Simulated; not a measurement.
# F2Hf, PBE with spin-orbit coupling: a self-consistent calculation at fixed positions

Program: an electronic-structure code (development build), plane waves with its own PAW datasets. The cell is a known structure type with other elements put in, then strained and with its atoms displaced. It was generated, and needn't be a real material.

## Input

Lengths are in Å, energies in eV and positions fractional. Keys for the starting density, mixing and convergence are left out.

```yaml
crystal:
  lattice:
    - [-1.912471, 1.908202, 2.280335]
    - [1.897938, -1.994153, 2.337292]
    - [1.90136, 1.983042, -2.348883]
  atoms:
    - { symbol: F, position: [0.779866, 0.278792, 0.553758] }
    - { symbol: F, position: [0.249824, 0.767585, 0.542526] }
    - { symbol: Hf, position: [0.964191, 0.954267, 0.952728] }
kpoints:
  mp_grid: { grid: [6, 6, 7], shift: [0.0, 0.5, 0.0] }
magnetization:
  noncollinear: true
  spin_orbit: true
scf:
  occupations: { method: fermi_dirac, width: 0.0174 }
hamiltonian:
  pseudopotentials: { kind: paw_fr }
  xc: pbe
basis:
  ecutwfc: 420
```

## Result

- Free energy: -17356.7346 eV per cell, -5785.5782 eV per atom (its zero depends on the PAW datasets)
- Energy extrapolated to zero smearing: -17356.7337 eV per cell
- Valence electrons: 40
- k-points at the start of the run: 126
- Spin: spinor wavefunctions, with every site's spin moment under 0.01 μB

Electrons near each atom are the smooth valence density's integral over a sphere (radii in Å: F 0.96, Hf 1.40). The spheres may overlap, only waves up to 11 Å⁻¹ are summed, and the values aren't ionic charges.

| Atom | Electrons |
|---|---|
| F 1 | 6.83 |
| F 2 | 6.83 |
| Hf 3 | 24.27 |

Long-wave Fourier components of the smooth valence density, as its integral over the cell times exp(-iG·r), in electrons:

| h k l | d, Å | Re | Im |
|---|---|---|---|
| 0 1 -1 | 3.029 | 17.4 | -0.21 |
| 1 0 -1 | 2.942 | 16.4 | -1.42 |
| 0 1 0 | 2.924 | 15.9 | 4.94 |
| 1 0 0 | 2.922 | 17.5 | 3.75 |
| 1 -1 0 | 2.726 | 6.22 | -1.55 |
| 0 0 1 | 2.710 | 5.83 | 7.81 |
| 1 1 -1 | 2.308 | 4.84 | 2.47 |
| 1 -1 1 | 1.945 | 19.1 | 0.79 |
| 1 -1 -1 | 1.900 | 17.9 | -1.33 |
| 1 1 -2 | 1.783 | 16.9 | 1.67 |
| 0 2 -1 | 1.780 | 17.0 | 2.93 |
| 2 0 -1 | 1.743 | 16.7 | 2.32 |
| 1 1 0 | 1.732 | 15.2 | 3.28 |
| 1 -2 1 | 1.640 | 9.56 | -0.52 |

This state isn't known to be the ground state.
